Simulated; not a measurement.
# TeK2Br6, PBEsol: a self-consistent calculation at fixed positions

Program: an electronic-structure code (development build), plane waves with its own PAW datasets. The cell is a known structure type with other elements put in, at an estimated volume. It was generated, and needn't be a real material.

## Input

Lengths are in Å, energies in eV and positions fractional. Keys for the starting density, mixing and convergence are left out.

```yaml
crystal:
  lattice:
    - [0.0, 5.300861, 5.300861]
    - [5.300861, 0.0, 5.300861]
    - [5.300861, 5.300861, 0.0]
  atoms:
    - { symbol: Te, position: [0.0, 0.0, 0.0] }
    - { symbol: K, position: [0.25, 0.25, 0.25] }
    - { symbol: K, position: [0.75, 0.75, 0.75] }
    - { symbol: Br, position: [0.76, 0.24, 0.24] }
    - { symbol: Br, position: [0.24, 0.76, 0.24] }
    - { symbol: Br, position: [0.24, 0.76, 0.76] }
    - { symbol: Br, position: [0.76, 0.24, 0.76] }
    - { symbol: Br, position: [0.24, 0.24, 0.76] }
    - { symbol: Br, position: [0.76, 0.76, 0.24] }
kpoints:
  mp_grid: { grid: [3, 3, 3], shift: [0.0, 0.0, 0.0] }
magnetization:
  spin_polarized: false
scf:
  occupations: { method: fermi_dirac }
  lower_state_search: "off"
hamiltonian:
  pseudopotentials: { kind: paw }
  xc: pbesol
basis:
  ecutwfc: 420
```

## Result

- Free energy: -26360.7152 eV per cell, -2928.9684 eV per atom (its zero depends on the PAW datasets)
- Energy extrapolated to zero smearing: -26360.7152 eV per cell
- Valence electrons: 76
- k-points at the start of the run: 4
- Spin: not polarised

Electrons near each atom are the smooth valence density's integral over a sphere (radii in Å: Te 1.40, K 1.40, Br 1.40). The spheres may overlap, only waves up to 11 Å⁻¹ are summed, and the values aren't ionic charges.

| Atom | Electrons |
|---|---|
| Te 1 | 14.18 |
| K 2 | 7.77 |
| K 3 | 7.77 |
| Br 4 | 6.12 |
| Br 5 | 6.12 |
| Br 6 | 6.12 |
| Br 7 | 6.12 |
| Br 8 | 6.12 |
| Br 9 | 6.12 |

Long-wave Fourier components of the smooth valence density, as its integral over the cell times exp(-iG·r), in electrons:

| h k l | d, Å | Re | Im |
|---|---|---|---|
| 0 0 1 | 6.121 | 15.7 | 0.00 |
| 0 1 0 | 6.121 | 15.7 | 0.00 |
| 1 0 0 | 6.121 | 15.7 | 0.00 |
| 1 1 1 | 6.121 | 15.7 | 0.00 |
| 0 1 1 | 5.301 | 9.46 | 0.00 |
| 1 0 1 | 5.301 | 9.46 | 0.00 |
| 1 1 0 | 5.301 | 9.46 | 0.00 |
| 0 1 -1 | 3.748 | 14.8 | 0.00 |
| 1 0 -1 | 3.748 | 14.8 | 0.00 |
| 1 1 2 | 3.748 | 14.8 | 0.00 |
| 1 -1 0 | 3.748 | 14.8 | 0.00 |
| 1 2 1 | 3.748 | 14.8 | 0.00 |
| 2 1 1 | 3.748 | 14.8 | 0.00 |
| 0 1 2 | 3.196 | 9.31 | 0.00 |

This state isn't known to be the ground state.
